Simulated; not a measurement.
# Ti4C2S2, r2SCAN: a self-consistent calculation at fixed positions

Program: an electronic-structure code (development build), plane waves with its own PAW datasets. The cell is strained, with displaced atoms. It was generated, and needn't be a real material.

## Input

Lengths are in Å, energies in eV and positions fractional. Keys for the starting density, mixing and convergence are left out.

```yaml
crystal:
  lattice:
    - [1.64955, 2.716638, 0.036503]
    - [-1.588763, 2.681543, 0.043823]
    - [-0.02554, 0.161813, 11.074691]
  atoms:
    - { symbol: Ti, position: [0.384324, 0.238579, 0.08986] }
    - { symbol: Ti, position: [0.653086, 0.686102, 0.596036] }
    - { symbol: Ti, position: [0.285444, 0.389766, 0.390974] }
    - { symbol: Ti, position: [0.744556, 0.625668, 0.905773] }
    - { symbol: C, position: [0.94618, 0.009637, 0.995134] }
    - { symbol: C, position: [0.958955, 0.030116, 0.5117] }
    - { symbol: S, position: [0.623256, 0.722637, 0.227474] }
    - { symbol: S, position: [0.279255, 0.32144, 0.745121] }
kpoints:
  mp_grid: { grid: [6, 7, 2], shift: [0.0, 0.0, 0.0] }
magnetization:
  spin_polarized: true
scf:
  occupations: { method: gaussian, width: 0.0752 }
hamiltonian:
  pseudopotentials: { kind: paw }
  xc: r2scan
basis:
  ecutwfc: 500
```

## Result

- Free energy: -12340.9346 eV per cell, -1542.6168 eV per atom (its zero depends on the PAW datasets)
- Energy extrapolated to zero smearing: -12340.9307 eV per cell
- Valence electrons: 68
- k-points at the start of the run: 44
- Spin: collinear, with every site's spin moment under 0.01 μB

Electrons near each atom are the smooth valence density's integral over a sphere (radii in Å: Ti 1.40, C 1.06, S 1.32). The spheres may overlap, only waves up to 11 Å⁻¹ are summed, and the values aren't ionic charges.

| Atom | Electrons |
|---|---|
| Ti 1 | 11.94 |
| Ti 2 | 11.60 |
| Ti 3 | 11.07 |
| Ti 4 | 11.70 |
| C 5 | 4.23 |
| C 6 | 4.00 |
| S 7 | 5.82 |
| S 8 | 5.69 |

Long-wave Fourier components of the smooth valence density, as its integral over the cell times exp(-iG·r), in electrons:

| h k l | d, Å | Re | Im |
|---|---|---|---|
| 0 0 1 | 11.071 | 1.52 | -0.03 |
| 0 0 2 | 5.535 | 11.5 | -1.25 |
| 0 0 3 | 3.690 | 2.11 | 1.19 |
| 1 0 0 | 2.804 | -8.61 | 1.94 |
| 0 0 4 | 2.768 | -11.9 | -1.17 |
| 0 1 0 | 2.749 | -9.03 | -0.40 |
| 1 0 1 | 2.725 | -10.2 | 5.58 |
| 1 0 -1 | 2.711 | 9.33 | 0.02 |
| 1 1 0 | 2.698 | -14.7 | 0.35 |
| 0 1 1 | 2.680 | -5.55 | -4.35 |
| 0 1 -1 | 2.656 | 10.8 | -1.32 |
| 1 1 1 | 2.639 | 6.22 | -0.24 |
| 1 1 -1 | 2.603 | -11.6 | 0.52 |
| 1 0 2 | 2.512 | 3.19 | 9.31 |

This state isn't known to be the ground state.
